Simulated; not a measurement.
# ZrGe4V4, PBE +U: a self-consistent calculation at fixed positions

Program: an electronic-structure code (development build), plane waves with its own PAW datasets. The cell is a crystal's, with a point defect. It was generated, and needn't be a real material.

## Input

Lengths are in Å, energies in eV and positions fractional. Keys for the starting density, mixing and convergence are left out.

```yaml
crystal:
  lattice:
    - [-0.004144, 5.142249, -0.032949]
    - [4.61692, -2.574816, -0.005124]
    - [1.832297, 0.042113, -6.698238]
  atoms:
    - { symbol: Zr, position: [0.853689, 0.017858, 0.759293], spin: 0.0 }
    - { symbol: Ge, position: [0.254181, 0.266755, 0.50251], spin: 0.0 }
    - { symbol: Ge, position: [0.98669, 0.725052, 0.00115], spin: 0.0 }
    - { symbol: Ge, position: [0.732572, 0.713744, 0.493693], spin: 0.0 }
    - { symbol: Ge, position: [0.015552, 0.277913, 0.008177], spin: 0.0 }
    - { symbol: V, position: [0.479655, 0.709629, 0.144327], spin: 2.0 }
    - { symbol: V, position: [0.788089, 0.30716, 0.347733], spin: 2.0 }
    - { symbol: V, position: [0.508839, 0.274213, 0.866316], spin: 2.0 }
    - { symbol: V, position: [0.225608, 0.710749, 0.656401], spin: 2.0 }
kpoints:
  mp_grid: { grid: [4, 4, 3], shift: [0.5, 0.5, 0.0] }
magnetization:
  spin_polarized: true
scf:
  occupations: { method: fermi_dirac, width: 0.0357 }
hamiltonian:
  pseudopotentials: { kind: paw }
  xc: pbe
  hubbard: { projectors: atomic, sites: [{ species: V, l: d, u_eff: 1.09 }] }
basis:
  ecutwfc: 420
```

## Result

- Free energy: -33006.5256 eV per cell, -3667.3917 eV per atom (its zero depends on the PAW datasets)
- Energy extrapolated to zero smearing: -33006.5145 eV per cell
- Valence electrons: 120
- k-points at the start of the run: 24
- Spin: collinear
- Total spin moment of the cell: about 3.8 μB

Electrons near each atom are the smooth valence density's integral over a sphere (radii in Å: Zr 1.40, Ge 1.40, V 1.40). The spheres may overlap, only waves up to 11 Å⁻¹ are summed, and the values aren't ionic charges. The spin moments are the program's own, from other spheres that don't overlap.

| Atom | Electrons | Spin moment, μB |
|---|---|---|
| Zr 1 | 10.73 | -0.02 |
| Ge 2 | 13.34 | -0.04 |
| Ge 3 | 13.38 | -0.03 |
| Ge 4 | 13.14 | -0.06 |
| Ge 5 | 13.35 | -0.03 |
| V 6 | 11.92 | -2.27 |
| V 7 | 11.93 | 2.04 |
| V 8 | 11.92 | 2.06 |
| V 9 | 11.91 | 1.76 |

Long-wave Fourier components of the smooth valence density, as its integral over the cell times exp(-iG·r), in electrons:

| h k l | d, Å | Re | Im |
|---|---|---|---|
| 0 0 1 | 6.689 | 2.39 | 8.84 |
| 1 -1 0 | 4.461 | 7.34 | 6.55 |
| 0 1 0 | 4.446 | -9.51 | -1.01 |
| 1 0 0 | 4.442 | 10.1 | 5.59 |
| 0 1 1 | 4.268 | 1.66 | 9.78 |
| 1 0 1 | 3.976 | 17.9 | 3.67 |
| 1 -1 -1 | 3.943 | -17.9 | -2.96 |
| 1 -1 1 | 3.516 | -3.83 | 3.48 |
| 1 0 -1 | 3.475 | 0.22 | -3.69 |
| 0 0 2 | 3.345 | 24.6 | 0.44 |
| 0 1 -1 | 3.315 | 0.92 | -8.62 |
| 0 1 2 | 3.103 | 19.6 | -0.34 |
| 1 0 2 | 2.880 | -2.19 | -4.22 |
| 1 -1 -2 | 2.850 | 2.18 | -6.60 |

This state isn't known to be the ground state.
